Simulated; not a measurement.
# As4Sn2Zn2, a composed functional: a self-consistent calculation at fixed positions

Program: an electronic-structure code (development build), plane waves with its own PAW datasets. The cell is a known structure type with other elements put in, then strained and with its atoms displaced. It was generated, and needn't be a real material.

## Input

Lengths are in Å, energies in eV and positions fractional. Keys for the starting density, mixing and convergence are left out.

```yaml
crystal:
  lattice:
    - [-0.007855, 5.979189, -0.005219]
    - [5.951598, -0.007855, 0.001648]
    - [2.970251, 2.990798, -5.874188]
  atoms:
    - { symbol: As, position: [0.366662, 0.374902, 0.749474] }
    - { symbol: As, position: [0.601563, 0.142747, 0.233475] }
    - { symbol: As, position: [0.885048, 0.877007, 0.73194] }
    - { symbol: As, position: [0.119712, 0.63398, 0.245676] }
    - { symbol: Sn, position: [0.465959, 0.495559, 0.019497] }
    - { symbol: Sn, position: [0.235095, 0.772385, 0.50298] }
    - { symbol: Zn, position: [0.9706, 0.002545, 0.00379] }
    - { symbol: Zn, position: [0.771406, 0.246809, 0.502098] }
kpoints:
  mp_grid: { grid: [4, 4, 3], shift: [0.5, 0.5, 0.5] }
magnetization:
  spin_polarized: false
scf:
  occupations: { method: gaussian, width: 0.0275 }
  lower_state_search: "off"
hamiltonian:
  pseudopotentials: { kind: paw }
  xc: { exchange: { rpw86: 0.36, pbe: 0.64 }, correlation: lyp }
basis:
  ecutwfc: 420
```

## Result

- Free energy: -38207.9292 eV per cell, -4775.9912 eV per atom (its zero depends on the PAW datasets)
- Energy extrapolated to zero smearing: -38207.9292 eV per cell
- Valence electrons: 112
- k-points at the start of the run: 24
- Spin: not polarised

Electrons near each atom are the smooth valence density's integral over a sphere (radii in Å: As 1.40, Sn 1.40, Zn 1.40). The spheres may overlap, only waves up to 11 Å⁻¹ are summed, and the values aren't ionic charges.

| Atom | Electrons |
|---|---|
| As 1 | 14.10 |
| As 2 | 14.27 |
| As 3 | 14.30 |
| As 4 | 14.25 |
| Sn 5 | 12.48 |
| Sn 6 | 12.49 |
| Zn 7 | 11.19 |
| Zn 8 | 11.19 |

Long-wave Fourier components of the smooth valence density, as its integral over the cell times exp(-iG·r), in electrons:

| h k l | d, Å | Re | Im |
|---|---|---|---|
| 0 0 1 | 5.872 | 0.10 | -1.31 |
| 1 0 1 | 5.332 | -5.29 | 3.11 |
| 1 0 0 | 5.325 | 1.78 | -3.59 |
| 0 1 0 | 5.310 | 0.51 | -0.33 |
| 0 1 1 | 5.308 | -3.33 | -1.21 |
| 1 -1 0 | 4.224 | 0.43 | -1.17 |
| 1 1 1 | 4.213 | -0.16 | 5.14 |
| 1 -1 1 | 3.432 | 29.2 | 45.7 |
| 1 -1 -1 | 3.426 | 36.2 | -37.9 |
| 1 1 2 | 3.424 | 41.1 | -44.3 |
| 1 1 0 | 3.422 | 35.7 | 46.0 |
| 1 0 2 | 3.278 | 4.35 | 3.19 |
| 1 0 -1 | 3.273 | -3.11 | -3.09 |
| 0 1 -1 | 3.272 | -1.24 | -3.06 |

This state isn't known to be the ground state.
